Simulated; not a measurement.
# SnS4Ni2, PBE: a self-consistent calculation at fixed positions

Program: an electronic-structure code (development build), plane waves with its own PAW datasets. The cell is a crystal's, with a point defect. It was generated, and needn't be a real material.

## Input

Lengths are in Å, energies in eV and positions fractional. Keys for the starting density, mixing and convergence are left out.

```yaml
crystal:
  lattice:
    - [-0.001042, 5.547866, -0.001095]
    - [5.546062, -0.001042, -5.2e-05]
    - [2.772562, 2.774485, -5.436836]
  atoms:
    - { symbol: Sn, position: [0.499698, 0.503567, 0.997987] }
    - { symbol: S, position: [0.4035, 0.406944, 0.704073] }
    - { symbol: S, position: [0.604197, 0.126036, 0.271725] }
    - { symbol: S, position: [0.863718, 0.876642, 0.741081] }
    - { symbol: S, position: [0.134812, 0.608278, 0.266272] }
    - { symbol: Ni, position: [0.749455, 0.25603, 0.494267], spin: 2.0 }
    - { symbol: Ni, position: [0.248311, 0.745084, 0.510206], spin: 2.0 }
kpoints:
  mp_grid: { grid: [4, 4, 4], shift: [0.0, 0.0, 0.5] }
magnetization:
  spin_polarized: true
scf:
  occupations: { method: fermi_dirac, width: 0.0203 }
hamiltonian:
  pseudopotentials: { kind: paw }
  xc: pbe
total_charge: -2
basis:
  ecutwfc: 420
```

## Result

- Free energy: -21300.9160 eV per cell, -3042.9880 eV per atom (its zero depends on the PAW datasets)
- Energy extrapolated to zero smearing: -21300.9124 eV per cell
- Valence electrons: 76
- k-points at the start of the run: 32
- Spin: collinear
- Total spin moment of the cell: about 2.0 μB

Electrons near each atom are the smooth valence density's integral over a sphere (radii in Å: Sn 1.40, S 1.32, Ni 1.38). The spheres may overlap, only waves up to 11 Å⁻¹ are summed, and the values aren't ionic charges. The spin moments are the program's own, from other spheres that don't overlap.

| Atom | Electrons | Spin moment, μB |
|---|---|---|
| Sn 1 | 12.56 | -0.01 |
| S 2 | 5.51 | 0.09 |
| S 3 | 5.48 | 0.08 |
| S 4 | 5.50 | 0.07 |
| S 5 | 5.50 | 0.07 |
| Ni 6 | 17.75 | 0.75 |
| Ni 7 | 17.76 | 0.75 |

Long-wave Fourier components of the smooth valence density, as its integral over the cell times exp(-iG·r), in electrons:

| h k l | d, Å | Re | Im |
|---|---|---|---|
| 0 0 1 | 5.436 | -23.9 | 0.47 |
| 1 0 1 | 4.942 | -9.93 | 0.32 |
| 1 0 0 | 4.941 | -12.2 | 0.19 |
| 0 1 1 | 4.941 | -11.7 | 0.76 |
| 0 1 0 | 4.940 | -12.9 | 0.55 |
| 1 -1 0 | 3.923 | -20.3 | 0.42 |
| 1 1 1 | 3.922 | -20.3 | -0.12 |
| 1 -1 1 | 3.182 | 35.9 | 11.6 |
| 1 1 2 | 3.181 | 36.6 | -12.1 |
| 1 -1 -1 | 3.181 | 36.3 | -10.7 |
| 1 1 0 | 3.180 | 36.8 | 11.4 |
| 1 0 2 | 3.035 | -10.9 | 0.29 |
| 0 1 2 | 3.034 | -6.47 | 0.56 |
| 0 1 -1 | 3.034 | -4.56 | 0.73 |

This state isn't known to be the ground state.
